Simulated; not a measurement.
# CePb3, PBE: a self-consistent calculation at fixed positions

Program: an electronic-structure code (development build), plane waves with its own PAW datasets. The cell is strained, with displaced atoms. It was generated, and needn't be a real material.

## Input

Lengths are in Å, energies in eV and positions fractional. Keys for the starting density, mixing and convergence are left out.

```yaml
crystal:
  lattice:
    - [4.900429, -0.037076, -0.082337]
    - [-0.037076, 5.158726, 0.061671]
    - [-0.082337, 0.061671, 4.990884]
  atoms:
    - { symbol: Ce, position: [0.040959, 0.976087, 0.029674] }
    - { symbol: Pb, position: [0.025375, 0.505612, 0.53998] }
    - { symbol: Pb, position: [0.552288, 0.026261, 0.467289] }
    - { symbol: Pb, position: [0.503122, 0.53366, 0.99932] }
kpoints:
  mp_grid: { grid: [4, 4, 4], shift: [0.0, 0.5, 0.0] }
magnetization:
  spin_polarized: false
scf:
  occupations: { method: fermi_dirac }
  lower_state_search: "off"
hamiltonian:
  pseudopotentials: { kind: paw }
  xc: pbe
basis:
  ecutwfc: 420
```

## Result

- Free energy: -42295.9735 eV per cell, -10573.9934 eV per atom (its zero depends on the PAW datasets)
- Energy extrapolated to zero smearing: -42295.8383 eV per cell
- Valence electrons: 54
- k-points at the start of the run: 32
- Spin: not polarised

Electrons near each atom are the smooth valence density's integral over a sphere (radii in Å: Ce 1.40, Pb 1.40). The spheres may overlap, only waves up to 11 Å⁻¹ are summed, and the values aren't ionic charges.

| Atom | Electrons |
|---|---|
| Ce 1 | 9.30 |
| Pb 2 | 12.01 |
| Pb 3 | 12.03 |
| Pb 4 | 12.03 |

Long-wave Fourier components of the smooth valence density, as its integral over the cell times exp(-iG·r), in electrons:

| h k l | d, Å | Re | Im |
|---|---|---|---|
| 0 1 0 | 5.157 | -2.67 | 2.16 |
| 0 0 1 | 4.988 | -2.29 | -1.00 |
| 1 0 0 | 4.898 | -2.56 | -0.07 |
| 0 1 1 | 3.629 | -3.14 | -1.24 |
| 1 -1 0 | 3.577 | -3.45 | 1.85 |
| 1 0 -1 | 3.554 | -4.16 | -5.44 |
| 0 1 -1 | 3.543 | -2.75 | 8.85 |
| 1 1 0 | 3.527 | -2.04 | 3.22 |
| 1 0 1 | 3.438 | -2.92 | 0.09 |
| 1 -1 -1 | 2.964 | 25.8 | -1.34 |
| 1 1 -1 | 2.890 | 23.8 | -5.53 |
| 1 1 1 | 2.870 | 24.2 | -7.89 |
| 1 -1 1 | 2.852 | 23.9 | -3.26 |
| 0 2 0 | 2.579 | 21.1 | -4.02 |

This state isn't known to be the ground state.
